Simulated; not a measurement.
# BaAg2S2, r2SCAN: a self-consistent calculation at fixed positions

Program: an electronic-structure code (development build), plane waves with its own PAW datasets. The cell is strained, with displaced atoms. It was generated, and needn't be a real material.

## Input

Lengths are in Å, energies in eV and positions fractional. Keys for the starting density, mixing and convergence are left out.

```yaml
crystal:
  lattice:
    - [4.420962, -0.011715, -0.023252]
    - [-2.220626, 3.872919, 0.018324]
    - [-0.038139, 0.012686, 7.331844]
  atoms:
    - { symbol: Ba, position: [0.868148, 0.984623, 0.008646] }
    - { symbol: Ag, position: [0.326965, 0.636908, 0.597524] }
    - { symbol: Ag, position: [0.695599, 0.427137, 0.30946] }
    - { symbol: S, position: [0.342732, 0.711162, 0.225551] }
    - { symbol: S, position: [0.695584, 0.357563, 0.728287] }
kpoints:
  mp_grid: { grid: [5, 5, 3], shift: [0.0, 0.0, 0.0] }
magnetization:
  spin_polarized: false
scf:
  occupations: { method: fermi_dirac }
  lower_state_search: "off"
hamiltonian:
  pseudopotentials: { kind: paw }
  xc: r2scan
basis:
  ecutwfc: 500
```

## Result

- Free energy: -22987.9496 eV per cell, -4597.5899 eV per atom (its zero depends on the PAW datasets)
- Energy extrapolated to zero smearing: -22987.9495 eV per cell
- Valence electrons: 60
- k-points at the start of the run: 38
- Spin: not polarised

Electrons near each atom are the smooth valence density's integral over a sphere (radii in Å: Ba 1.40, Ag 1.40, S 1.32). The spheres may overlap, only waves up to 11 Å⁻¹ are summed, and the values aren't ionic charges.

| Atom | Electrons |
|---|---|
| Ba 1 | 7.48 |
| Ag 2 | 17.93 |
| Ag 3 | 18.01 |
| S 4 | 5.47 |
| S 5 | 5.28 |

Long-wave Fourier components of the smooth valence density, as the integral over the cell of the density times exp(-iG·r), in electrons:

| h k l | d, Å | Re | Im |
|---|---|---|---|
| 0 0 1 | 7.332 | -12.7 | -6.57 |
| 0 1 0 | 3.867 | -21.0 | 5.85 |
| 1 -1 0 | 3.847 | -7.87 | 1.98 |
| 1 0 0 | 3.829 | -11.6 | 4.91 |
| 0 0 2 | 3.666 | -7.81 | -6.37 |
| 0 1 1 | 3.425 | 10.2 | -0.22 |
| 1 -1 -1 | 3.421 | 22.6 | -0.79 |
| 0 1 -1 | 3.416 | 22.2 | -9.94 |
| 1 0 -1 | 3.405 | -3.94 | 6.39 |
| 1 -1 1 | 3.391 | -7.10 | -3.07 |
| 1 0 1 | 3.384 | 23.1 | 8.67 |
| 1 -1 -2 | 2.668 | -14.2 | 10.5 |
| 0 1 2 | 2.665 | 21.4 | 6.83 |
| 1 0 -2 | 2.658 | 21.4 | -12.5 |

This state isn't known to be the ground state.
